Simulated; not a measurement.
# NbS, PBE with spin-orbit coupling: a self-consistent calculation at fixed positions

Program: an electronic-structure code (development build), plane waves with its own PAW datasets. The cell is a known structure type with other elements put in, at an estimated volume. It was generated, and needn't be a real material.

## Input

Lengths are in Å, energies in eV and positions fractional. Keys for the starting density, mixing and convergence are left out.

```yaml
crystal:
  lattice:
    - [0.0, 2.595138, 2.595138]
    - [2.595138, 0.0, 2.595138]
    - [2.595138, 2.595138, 0.0]
  atoms:
    - { symbol: Nb, position: [0.0, 0.0, 0.0], spin: 1, spin_axis: [0.70711, 0.70711, 0.0] }
    - { symbol: S, position: [0.5, 0.5, 0.5] }
kpoints:
  mp_grid: { grid: [6, 6, 6], shift: [0.0, 0.0, 0.0] }
magnetization:
  noncollinear: true
  spin_orbit: true
scf:
  occupations: { method: fermi_dirac, width: 0.0147 }
hamiltonian:
  pseudopotentials: { kind: paw_fr }
  xc: pbe
basis:
  ecutwfc: 420
```

## Result

- Free energy: -5456.2146 eV per cell, -2728.1073 eV per atom (its zero depends on the PAW datasets)
- Energy extrapolated to zero smearing: -5456.2135 eV per cell
- Valence electrons: 19
- k-points at the start of the run: 46
- Spin: spinor wavefunctions
- Total spin moment of the cell: about (0.3, 0.3, 0.0) μB

Electrons near each atom are the smooth valence density's integral over a sphere (radii in Å: Nb 1.40, S 1.32). The spheres may overlap, only waves up to 11 Å⁻¹ are summed, and the values aren't ionic charges. The spin moments are the program's own, under a smooth weight round each atom that overlaps its neighbours', so an atom can show some of a neighbour's spin and they needn't add up to the total.

| Atom | Electrons | Spin moment (x, y, z), μB |
|---|---|---|
| Nb 1 | 11.28 | 0.17, 0.17, 0.00 |
| S 2 | 5.62 | 0.02, 0.02, 0.00 |

Long-wave Fourier components of the smooth valence density, as the integral over the cell of the density times exp(-iG·r), in electrons:

| h k l | d, Å | Re | Im |
|---|---|---|---|
| 0 0 1 | 2.997 | 4.15 | 0.00 |
| 0 1 0 | 2.997 | 4.15 | 0.00 |
| 1 0 0 | 2.997 | 4.15 | 0.00 |
| 1 1 1 | 2.997 | 4.15 | 0.00 |
| 0 1 1 | 2.595 | 7.58 | 0.00 |
| 1 0 1 | 2.595 | 7.58 | 0.00 |
| 1 1 0 | 2.595 | 7.58 | 0.00 |
| 0 1 -1 | 1.835 | 3.62 | 0.00 |
| 1 0 -1 | 1.835 | 3.62 | 0.00 |
| 1 1 2 | 1.835 | 3.62 | 0.00 |
| 1 2 1 | 1.835 | 3.62 | 0.00 |
| 1 -1 0 | 1.835 | 3.62 | 0.00 |
| 2 1 1 | 1.835 | 3.62 | 0.00 |
| 0 1 2 | 1.565 | 2.03 | 0.00 |

This state isn't known to be the ground state.
